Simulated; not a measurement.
# P6Ge2, a composed functional: a self-consistent calculation at fixed positions

Program: an electronic-structure code (development build), plane waves with its own PAW datasets. The cell is a known structure type with other elements put in, then strained and with its atoms displaced. It was generated, and needn't be a real material.

## Input

Lengths are in Å, energies in eV and positions fractional. Keys for the starting density, mixing and convergence are left out.

```yaml
crystal:
  lattice:
    - [3.53018, 2.132454, 3.343688]
    - [-3.359912, 2.030419, 3.226448]
    - [-0.003231, -4.207627, 3.312271]
  atoms:
    - { symbol: P, position: [0.786267, 0.262663, 0.787396] }
    - { symbol: P, position: [0.814379, 0.814335, 0.260403] }
    - { symbol: P, position: [0.259695, 0.79196, 0.791125] }
    - { symbol: P, position: [0.223991, 0.758983, 0.198832] }
    - { symbol: P, position: [0.743904, 0.185826, 0.19594] }
    - { symbol: P, position: [0.203356, 0.194078, 0.74441] }
    - { symbol: Ge, position: [0.257043, 0.244077, 0.270165] }
    - { symbol: Ge, position: [0.738912, 0.752088, 0.748058] }
kpoints:
  mp_grid: { grid: [4, 4, 4], shift: [0.0, 0.5, 0.0] }
magnetization:
  spin_polarized: false
scf:
  occupations: { method: fermi_dirac, width: 0.0195 }
  lower_state_search: "off"
hamiltonian:
  pseudopotentials: { kind: paw }
  xc: { exchange: r2scan, correlation: pbe }
basis:
  ecutwfc: 500
```

## Result

- Free energy: -13158.3200 eV per cell, -1644.7900 eV per atom (its zero depends on the PAW datasets)
- Energy extrapolated to zero smearing: -13158.3193 eV per cell
- Valence electrons: 58
- k-points at the start of the run: 32
- Spin: not polarised

Electrons near each atom are the smooth valence density's integral over a sphere (radii in Å: P 1.39, Ge 1.40). The spheres may overlap, only waves up to 11 Å⁻¹ are summed, and the values aren't ionic charges.

| Atom | Electrons |
|---|---|
| P 1 | 4.82 |
| P 2 | 5.15 |
| P 3 | 4.96 |
| P 4 | 4.85 |
| P 5 | 5.13 |
| P 6 | 4.93 |
| Ge 7 | 12.83 |
| Ge 8 | 12.85 |

Long-wave Fourier components of the smooth valence density, as its integral over the cell times exp(-iG·r), in electrons:

| h k l | d, Å | Re | Im |
|---|---|---|---|
| 0 0 1 | 5.327 | 2.03 | 0.25 |
| 1 0 0 | 5.260 | 2.08 | -0.16 |
| 0 1 0 | 5.032 | 5.27 | 0.09 |
| 1 0 1 | 3.870 | -16.3 | 0.70 |
| 1 1 0 | 3.866 | -15.6 | -0.41 |
| 0 1 1 | 3.795 | -16.0 | 0.21 |
| 1 0 -1 | 3.627 | 16.5 | 1.55 |
| 0 1 -1 | 3.535 | 16.6 | 2.13 |
| 1 -1 0 | 3.442 | 16.4 | 0.10 |
| 1 1 1 | 3.293 | 9.37 | -0.21 |
| 1 1 -1 | 2.987 | -1.59 | 0.18 |
| 1 -1 -1 | 2.900 | -2.18 | 0.24 |
| 1 -1 1 | 2.883 | -4.37 | 0.03 |
| 0 0 2 | 2.663 | -24.8 | 1.72 |

This state isn't known to be the ground state.
